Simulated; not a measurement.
# Bi4O10Ge2, a composed functional: a self-consistent calculation at fixed positions

Program: an electronic-structure code (development build), plane waves with its own PAW datasets. The cell is disordered. It was generated, and needn't be a real material.

## Input

Lengths are in Å, energies in eV and positions fractional. Keys for the starting density, mixing and convergence are left out.

```yaml
crystal:
  lattice:
    - [5.787891, 1.49007, -0.529541]
    - [0.561113, 7.264128, 0.523814]
    - [-0.429137, 1.779111, 5.942199]
  atoms:
    - { symbol: Bi, position: [0.528391, 0.867027, 0.90592] }
    - { symbol: Bi, position: [0.699975, 0.586878, 0.441795] }
    - { symbol: Bi, position: [0.158027, 0.545706, 0.216541] }
    - { symbol: Bi, position: [0.562865, 0.184919, 0.146402] }
    - { symbol: O, position: [0.446089, 0.192243, 0.531686] }
    - { symbol: O, position: [0.78528, 0.225137, 0.804364] }
    - { symbol: O, position: [0.029951, 0.184942, 0.503377] }
    - { symbol: O, position: [0.989434, 0.921815, 0.29541] }
    - { symbol: O, position: [0.841711, 0.380781, 0.186363] }
    - { symbol: O, position: [0.874755, 0.995679, 0.684597] }
    - { symbol: Ge, position: [0.260996, 0.651884, 0.6292] }
    - { symbol: Ge, position: [0.141932, 0.30145, 0.788306] }
    - { symbol: O, position: [0.648249, 0.49898, 0.867382] }
    - { symbol: O, position: [0.917143, 0.691101, 0.792576] }
    - { symbol: O, position: [0.179774, 0.098987, 0.187078] }
    - { symbol: O, position: [0.436208, 0.926293, 0.472569] }
kpoints:
  mp_grid: { grid: [3, 3, 3], shift: [0.0, 0.0, 0.5] }
magnetization:
  spin_polarized: false
scf:
  occupations: { method: fermi_dirac, width: 0.0107 }
  lower_state_search: "off"
hamiltonian:
  pseudopotentials: { kind: paw }
  xc: { exchange: { pbe: 0.44, rpbe: 0.56 }, correlation: pbesol }
basis:
  ecutwfc: 420
```

## Result

- Free energy: -63961.2025 eV per cell, -3997.5752 eV per atom (its zero depends on the PAW datasets)
- Energy extrapolated to zero smearing: -63961.1995 eV per cell
- Valence electrons: 148
- k-points at the start of the run: 14
- Spin: not polarised

Electrons near each atom are the smooth valence density's integral over a sphere (radii in Å: Bi 1.40, O 0.95, Ge 1.40). The spheres may overlap, only waves up to 11 Å⁻¹ are summed, and the values aren't ionic charges.

| Atom | Electrons |
|---|---|
| Bi 1 | 12.60 |
| Bi 2 | 12.67 |
| Bi 3 | 12.63 |
| Bi 4 | 12.57 |
| O 5 | 5.39 |
| O 6 | 5.34 |
| O 7 | 5.28 |
| O 8 | 5.35 |
| O 9 | 5.37 |
| O 10 | 5.21 |
| Ge 11 | 12.58 |
| Ge 12 | 12.62 |
| O 13 | 5.42 |
| O 14 | 5.42 |
| O 15 | 5.30 |
| O 16 | 5.38 |

Long-wave Fourier components of the smooth valence density, as the integral over the cell of the density times exp(-iG·r), in electrons:

| h k l | d, Å | Re | Im |
|---|---|---|---|
| 0 1 0 | 6.372 | -7.07 | -6.36 |
| 0 0 1 | 5.696 | -5.89 | 6.23 |
| 1 0 0 | 5.565 | -0.57 | -2.09 |
| 0 1 1 | 5.445 | -2.13 | -9.23 |
| 1 1 0 | 5.252 | -9.50 | -3.96 |
| 1 0 -1 | 4.486 | -5.29 | 6.07 |
| 1 1 1 | 4.125 | -2.66 | 2.53 |
| 1 -1 -1 | 3.694 | 11.4 | -3.19 |
| 1 1 -1 | 3.643 | -13.0 | 5.16 |
| 1 0 1 | 3.615 | -3.83 | 7.19 |
| 0 1 -1 | 3.600 | 6.79 | -7.72 |
| 1 -1 0 | 3.590 | -9.59 | 7.07 |
| 0 2 1 | 3.412 | -10.5 | -1.88 |
| 1 2 0 | 3.343 | -4.17 | 5.04 |

This state isn't known to be the ground state.
